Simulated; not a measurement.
# P2S7NbCs, r2SCAN: a self-consistent calculation at fixed positions

Program: an electronic-structure code (development build), plane waves with its own PAW datasets. The cell is a known structure type with other elements put in, at an estimated volume. It was generated, and needn't be a real material.

## Input

Lengths are in Å, energies in eV and positions fractional. Keys for the starting density, mixing and convergence are left out.

```yaml
crystal:
  lattice:
    - [4.341189, 4.803825, 0.0]
    - [4.341189, -4.803825, 0.0]
    - [0.965267, 0.0, -6.723427]
  atoms:
    - { symbol: P, position: [0.9455, 0.6605, 0.5806] }
    - { symbol: P, position: [0.3395, 0.0545, 0.4194] }
    - { symbol: S, position: [0.6826, 0.6338, 0.7743] }
    - { symbol: S, position: [0.3662, 0.3174, 0.2257] }
    - { symbol: S, position: [0.8561, 0.5295, 0.3352] }
    - { symbol: S, position: [0.4705, 0.1439, 0.6648] }
    - { symbol: S, position: [0.1842, 0.5564, 0.7199] }
    - { symbol: S, position: [0.4436, 0.8158, 0.2801] }
    - { symbol: S, position: [0.0068, 0.9932, 0.5] }
    - { symbol: Nb, position: [0.4975, 0.5025, 0.5] }
    - { symbol: Cs, position: [0.89532, 0.10468, 0.0] }
kpoints:
  mp_grid: { grid: [3, 3, 3], shift: [0.0, 0.0, 0.0] }
magnetization:
  spin_polarized: false
scf:
  occupations: { method: fermi_dirac, width: 0.0517 }
  lower_state_search: "off"
hamiltonian:
  pseudopotentials: { kind: paw }
  xc: r2scan
basis:
  ecutwfc: 500
```

## Result

- Free energy: -18116.3345 eV per cell, -1646.9395 eV per atom (its zero depends on the PAW datasets)
- Energy extrapolated to zero smearing: -18116.3214 eV per cell
- Valence electrons: 74
- k-points at the start of the run: 10
- Spin: not polarised

Electrons near each atom are the smooth valence density's integral over a sphere (radii in Å: P 1.39, S 1.32, Nb 1.40, Cs 1.40). The spheres may overlap, only waves up to 11 Å⁻¹ are summed, and the values aren't ionic charges.

| Atom | Electrons |
|---|---|
| P 1 | 5.52 |
| P 2 | 5.52 |
| S 3 | 5.52 |
| S 4 | 5.52 |
| S 5 | 5.51 |
| S 6 | 5.51 |
| S 7 | 5.54 |
| S 8 | 5.54 |
| S 9 | 5.48 |
| Nb 10 | 11.42 |
| Cs 11 | 6.68 |

Long-wave Fourier components of the smooth valence density, as its integral over the cell times exp(-iG·r), in electrons:

| h k l | d, Å | Re | Im |
|---|---|---|---|
| 0 0 1 | 6.723 | -21.7 | 0.00 |
| 0 1 0 | 6.405 | -8.97 | 0.70 |
| 1 0 0 | 6.405 | -8.97 | -0.70 |
| 0 1 1 | 4.904 | 6.44 | -8.19 |
| 1 0 1 | 4.904 | 6.44 | 8.19 |
| 1 -1 0 | 4.804 | 12.2 | -4.91 |
| 0 1 -1 | 4.410 | 11.4 | -1.64 |
| 1 0 -1 | 4.410 | 11.4 | 1.64 |
| 1 1 0 | 4.297 | 3.72 | 0.00 |
| 1 -1 1 | 3.909 | -6.36 | 10.7 |
| 1 -1 -1 | 3.909 | -6.36 | 10.7 |
| 1 1 1 | 3.880 | -7.91 | 0.00 |
| 1 1 -1 | 3.408 | 3.07 | 0.00 |
| 0 0 2 | 3.362 | 1.55 | 0.00 |

This state isn't known to be the ground state.
